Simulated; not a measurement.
# Sn2Nd2Ag2, PBE: a self-consistent calculation at fixed positions

Program: an electronic-structure code (development build), plane waves with its own PAW datasets. The cell is a known structure type with other elements put in, then strained and with its atoms displaced. It was generated, and needn't be a real material.

## Input

Lengths are in Å, energies in eV and positions fractional. Keys for the starting density, mixing and convergence are left out.

```yaml
crystal:
  lattice:
    - [4.852197, 0.041874, 0.011364]
    - [-2.389834, 4.172296, 0.005197]
    - [0.017731, 0.019601, 7.451215]
  atoms:
    - { symbol: Sn, position: [0.308824, 0.625437, 0.301404] }
    - { symbol: Sn, position: [0.672808, 0.326321, 0.777981] }
    - { symbol: Nd, position: [0.020125, 0.083882, 0.964979] }
    - { symbol: Nd, position: [0.996231, 0.994675, 0.533665] }
    - { symbol: Ag, position: [0.315999, 0.687089, 0.724239] }
    - { symbol: Ag, position: [0.677189, 0.279102, 0.175807] }
kpoints:
  mp_grid: { grid: [4, 4, 3], shift: [0.5, 0.5, 0.0] }
magnetization:
  spin_polarized: true
scf:
  occupations: { method: cold, width: 0.0232 }
hamiltonian:
  pseudopotentials: { kind: paw }
  xc: pbe
basis:
  ecutwfc: 420
```

## Result

- Free energy: -41893.5100 eV per cell, -6982.2517 eV per atom (its zero depends on the PAW datasets)
- Energy extrapolated to zero smearing: -41893.5097 eV per cell
- Valence electrons: 94
- k-points at the start of the run: 24
- Spin: collinear
- Total spin moment of the cell: about 6.8 μB

Electrons near each atom are the smooth valence density's integral over a sphere (radii in Å: Sn 1.40, Nd 1.40, Ag 1.40). The spheres may overlap, only waves up to 11 Å⁻¹ are summed, and the values aren't ionic charges. The spin moments are the program's own, from other spheres that don't overlap.

| Atom | Electrons | Spin moment, μB |
|---|---|---|
| Sn 1 | 12.27 | -0.03 |
| Sn 2 | 12.49 | -0.02 |
| Nd 3 | 11.66 | 3.23 |
| Nd 4 | 11.59 | 3.32 |
| Ag 5 | 18.21 | 0.00 |
| Ag 6 | 18.11 | -0.01 |

Long-wave Fourier components of the smooth valence density, as its integral over the cell times exp(-iG·r), in electrons:

| h k l | d, Å | Re | Im |
|---|---|---|---|
| 0 0 1 | 7.451 | 3.28 | 7.26 |
| 1 0 0 | 4.231 | -3.24 | -1.71 |
| 0 1 0 | 4.193 | -3.71 | -7.14 |
| 1 -1 0 | 4.168 | -15.3 | 6.35 |
| 0 0 2 | 3.725 | -24.0 | -6.91 |
| 1 0 1 | 3.690 | 6.15 | 13.4 |
| 1 0 -1 | 3.669 | -9.49 | 8.67 |
| 0 1 1 | 3.662 | -9.99 | -14.2 |
| 0 1 -1 | 3.646 | 10.0 | -18.5 |
| 1 -1 1 | 3.640 | -6.53 | -4.25 |
| 1 -1 -1 | 3.636 | -1.39 | -8.65 |
| 1 0 2 | 2.805 | 31.6 | 5.70 |
| 0 1 2 | 2.792 | 17.9 | -5.43 |
| 1 0 -2 | 2.787 | 16.5 | -0.15 |

This state isn't known to be the ground state. An open f shell has many self-consistent states, and a run often ends in a higher one.
